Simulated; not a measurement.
# Ti2N2I2, a composed functional: a self-consistent calculation at fixed positions

Program: an electronic-structure code (development build), plane waves with its own PAW datasets. The cell is a known structure type with other elements put in, at an estimated volume. It was generated, and needn't be a real material.

## Input

Lengths are in Å, energies in eV and positions fractional. Keys for the starting density, mixing and convergence are left out.

```yaml
crystal:
  lattice:
    - [4.206479, 0.0, 0.0]
    - [0.0, 3.587343, 0.0]
    - [0.0, 0.0, 8.924976]
  atoms:
    - { symbol: Ti, position: [0.0, 0.5, 0.08] }
    - { symbol: Ti, position: [0.5, 0.0, 0.92] }
    - { symbol: "N", position: [0.0, 0.0, 0.95] }
    - { symbol: "N", position: [0.5, 0.5, 0.05] }
    - { symbol: I, position: [0.0, 0.0, 0.33] }
    - { symbol: I, position: [0.5, 0.5, 0.67] }
kpoints:
  mp_grid: { grid: [4, 5, 2], shift: [0.5, 0.0, 0.5] }
magnetization:
  spin_polarized: false
scf:
  occupations: { method: fermi_dirac }
  lower_state_search: "off"
hamiltonian:
  pseudopotentials: { kind: paw }
  xc:
    exchange: { pbe: { weight: 1.0, kappa: 1.02, mu: 0.2687 } }
    correlation: lyp
basis:
  ecutwfc: 420
```

## Result

- Free energy: -20934.1466 eV per cell, -3489.0244 eV per atom (its zero depends on the PAW datasets)
- Energy extrapolated to zero smearing: -20934.1417 eV per cell
- Valence electrons: 68
- k-points at the start of the run: 6
- Spin: not polarised

Electrons near each atom are the smooth valence density's integral over a sphere (radii in Å: Ti 1.40, N 1.02, I 1.40). The spheres may overlap, only waves up to 11 Å⁻¹ are summed, and the values aren't ionic charges.

| Atom | Electrons |
|---|---|
| Ti 1 | 11.01 |
| Ti 2 | 11.01 |
| N 3 | 4.85 |
| N 4 | 4.85 |
| I 5 | 15.13 |
| I 6 | 15.13 |

Long-wave Fourier components of the smooth valence density, as its integral over the cell times exp(-iG·r), in electrons:

| h k l | d, Å | Re | Im |
|---|---|---|---|
| 0 0 1 | 8.925 | 13.3 | 0.00 |
| 0 0 2 | 4.463 | 2.56 | 0.00 |
| 1 0 1 | 3.805 | 0.00 | -26.7 |
| 1 0 -1 | 3.805 | 0.00 | 26.7 |
| 0 1 1 | 3.329 | 0.00 | -9.57 |
| 0 1 -1 | 3.329 | 0.00 | 9.57 |
| 1 0 2 | 3.061 | 0.00 | 9.10 |
| 1 0 -2 | 3.061 | 0.00 | -9.10 |
| 0 0 3 | 2.975 | 25.1 | 0.00 |
| 0 1 2 | 2.796 | 0.00 | 31.4 |
| 0 1 -2 | 2.796 | 0.00 | -31.4 |
| 1 1 0 | 2.729 | 11.7 | 0.00 |
| 1 -1 0 | 2.729 | 11.7 | 0.00 |
| 1 1 1 | 2.610 | -13.9 | 0.00 |

This state isn't known to be the ground state.
